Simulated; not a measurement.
# Cs2InAgCl6, a composed functional: a self-consistent calculation at fixed positions

Program: an electronic-structure code (development build), plane waves with its own PAW datasets. The cell is strained, with displaced atoms. It was generated, and needn't be a real material.

## Input

Lengths are in Å, energies in eV and positions fractional. Keys for the starting density, mixing and convergence are left out.

```yaml
crystal:
  lattice:
    - [0.003271, 5.374957, 5.367132]
    - [5.37228, 0.000139, 5.370265]
    - [5.373941, 5.37975, -0.001522]
  atoms:
    - { symbol: Cs, position: [0.232395, 0.221333, 0.26035] }
    - { symbol: Cs, position: [0.740626, 0.734641, 0.784711] }
    - { symbol: In, position: [0.074869, 0.938221, 0.004705] }
    - { symbol: Ag, position: [0.553894, 0.529182, 0.458753] }
    - { symbol: Cl, position: [0.748361, 0.221508, 0.254209] }
    - { symbol: Cl, position: [0.256488, 0.763873, 0.243791] }
    - { symbol: Cl, position: [0.172832, 0.841252, 0.742995] }
    - { symbol: Cl, position: [0.759662, 0.211944, 0.785463] }
    - { symbol: Cl, position: [0.239122, 0.244684, 0.760143] }
    - { symbol: Cl, position: [0.788248, 0.788891, 0.191249] }
kpoints:
  mp_grid: { grid: [3, 3, 3], shift: [0.5, 0.0, 0.0] }
magnetization:
  spin_polarized: false
scf:
  occupations: { method: fermi_dirac }
  lower_state_search: "off"
hamiltonian:
  pseudopotentials: { kind: paw }
  xc: { exchange: b88, correlation: lda }
total_charge: 1
basis:
  ecutwfc: 420
```

## Result

- Free energy: -31473.7386 eV per cell, -3147.3739 eV per atom (its zero depends on the PAW datasets)
- Energy extrapolated to zero smearing: -31473.6099 eV per cell
- Valence electrons: 91
- k-points at the start of the run: 14
- Spin: not polarised

Electrons near each atom are the smooth valence density's integral over a sphere (radii in Å: Cs 1.40, In 1.40, Ag 1.40, Cl 1.28). The spheres may overlap, only waves up to 11 Å⁻¹ are summed, and the values aren't ionic charges.

| Atom | Electrons |
|---|---|
| Cs 1 | 6.68 |
| Cs 2 | 6.68 |
| In 3 | 11.69 |
| Ag 4 | 17.69 |
| Cl 5 | 6.12 |
| Cl 6 | 6.30 |
| Cl 7 | 6.40 |
| Cl 8 | 6.10 |
| Cl 9 | 6.17 |
| Cl 10 | 6.25 |

Long-wave Fourier components of the smooth valence density, as its integral over the cell times exp(-iG·r), in electrons:

| h k l | d, Å | Re | Im |
|---|---|---|---|
| 0 0 1 | 6.207 | -0.73 | -4.53 |
| 1 1 1 | 6.205 | -5.49 | 2.99 |
| 0 1 0 | 6.204 | 1.98 | 6.22 |
| 1 0 0 | 6.200 | -1.18 | 1.28 |
| 1 0 1 | 5.377 | 24.2 | -0.47 |
| 0 1 1 | 5.372 | 26.1 | 7.32 |
| 1 1 0 | 5.370 | 24.4 | -8.77 |
| 1 1 2 | 3.802 | 22.5 | 0.04 |
| 0 1 -1 | 3.801 | 20.7 | -1.14 |
| 1 -1 0 | 3.799 | 22.2 | -11.4 |
| 1 2 1 | 3.798 | 21.9 | 0.56 |
| 2 1 1 | 3.798 | 18.5 | -6.72 |
| 1 0 -1 | 3.797 | 20.4 | -9.72 |
| 1 0 2 | 3.243 | -9.67 | -5.71 |

This state isn't known to be the ground state.
